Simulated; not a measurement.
# Cu4Dy4Lu2Ta2, PBE: a self-consistent calculation at fixed positions

Program: an electronic-structure code (development build), plane waves with its own PAW datasets. The cell is a stack of two films. It was generated, and needn't be a real material.

## Input

Lengths are in Å, energies in eV and positions fractional. Keys for the starting density, mixing and convergence are left out.

```yaml
crystal:
  lattice:
    - [3.581945, -0.011876, 0.025878]
    - [0.014236, -4.486267, 0.00136]
    - [0.129999, -0.005702, 17.839914]
  atoms:
    - { symbol: Cu, position: [0.40884, 0.531698, 0.081931] }
    - { symbol: Cu, position: [0.40855, 0.014292, 0.23282] }
    - { symbol: Cu, position: [0.36957, 0.532588, 0.370417] }
    - { symbol: Cu, position: [0.377561, 0.009379, 0.505703] }
    - { symbol: Dy, position: [0.895539, 0.037661, 0.068584] }
    - { symbol: Dy, position: [0.880845, 0.523629, 0.222086] }
    - { symbol: Dy, position: [0.961347, 0.018993, 0.372327] }
    - { symbol: Dy, position: [0.923778, 0.561111, 0.509234] }
    - { symbol: Lu, position: [0.354209, 0.187423, 0.661478] }
    - { symbol: Lu, position: [0.351672, 0.17291, 0.849973] }
    - { symbol: Ta, position: [0.804896, 0.691337, 0.761907] }
    - { symbol: Ta, position: [0.804818, 0.665429, 0.945365] }
kpoints:
  mp_grid: { grid: [5, 4, 1], shift: [0.0, 0.5, 0.0] }
magnetization:
  spin_polarized: false
scf:
  occupations: { method: fermi_dirac }
  lower_state_search: "off"
hamiltonian:
  pseudopotentials: { kind: paw }
  xc: pbe
basis:
  ecutwfc: 420
```

## Result

- Free energy: -118234.5184 eV per cell, -9852.8765 eV per atom (its zero depends on the PAW datasets)
- Energy extrapolated to zero smearing: -118232.9288 eV per cell
- Valence electrons: 232
- k-points at the start of the run: 10
- Spin: not polarised

Electrons near each atom are the smooth valence density's integral over a sphere (radii in Å: Cu 1.40, Dy 1.40, Lu 1.40, Ta 1.40). The spheres may overlap, only waves up to 11 Å⁻¹ are summed, and the values aren't ionic charges.

| Atom | Electrons |
|---|---|
| Cu 1 | 18.46 |
| Cu 2 | 18.42 |
| Cu 3 | 18.52 |
| Cu 4 | 18.56 |
| Dy 5 | 17.94 |
| Dy 6 | 17.94 |
| Dy 7 | 18.06 |
| Dy 8 | 17.98 |
| Lu 9 | 22.76 |
| Lu 10 | 22.82 |
| Ta 11 | 10.81 |
| Ta 12 | 10.86 |

Long-wave Fourier components of the smooth valence density, as its integral over the cell times exp(-iG·r), in electrons:

| h k l | d, Å | Re | Im |
|---|---|---|---|
| 0 0 1 | 17.838 | -10.9 | -23.7 |
| 0 0 2 | 8.919 | 0.97 | 3.92 |
| 0 0 3 | 5.946 | -13.3 | -13.0 |
| 0 1 0 | 4.486 | 10.8 | -13.5 |
| 0 0 4 | 4.460 | -1.84 | -11.6 |
| 0 1 1 | 4.351 | 14.9 | 11.6 |
| 0 1 -1 | 4.350 | -27.3 | -9.13 |
| 0 1 2 | 4.009 | -10.2 | 17.0 |
| 0 1 -2 | 4.007 | 1.74 | 12.1 |
| 0 1 3 | 3.582 | 6.67 | 3.33 |
| 1 0 0 | 3.582 | -17.7 | -26.4 |
| 0 1 -3 | 3.580 | -8.70 | -11.6 |
| 0 0 5 | 3.568 | -17.4 | -33.9 |
| 1 0 1 | 3.521 | 7.32 | 5.13 |

This state isn't known to be the ground state.
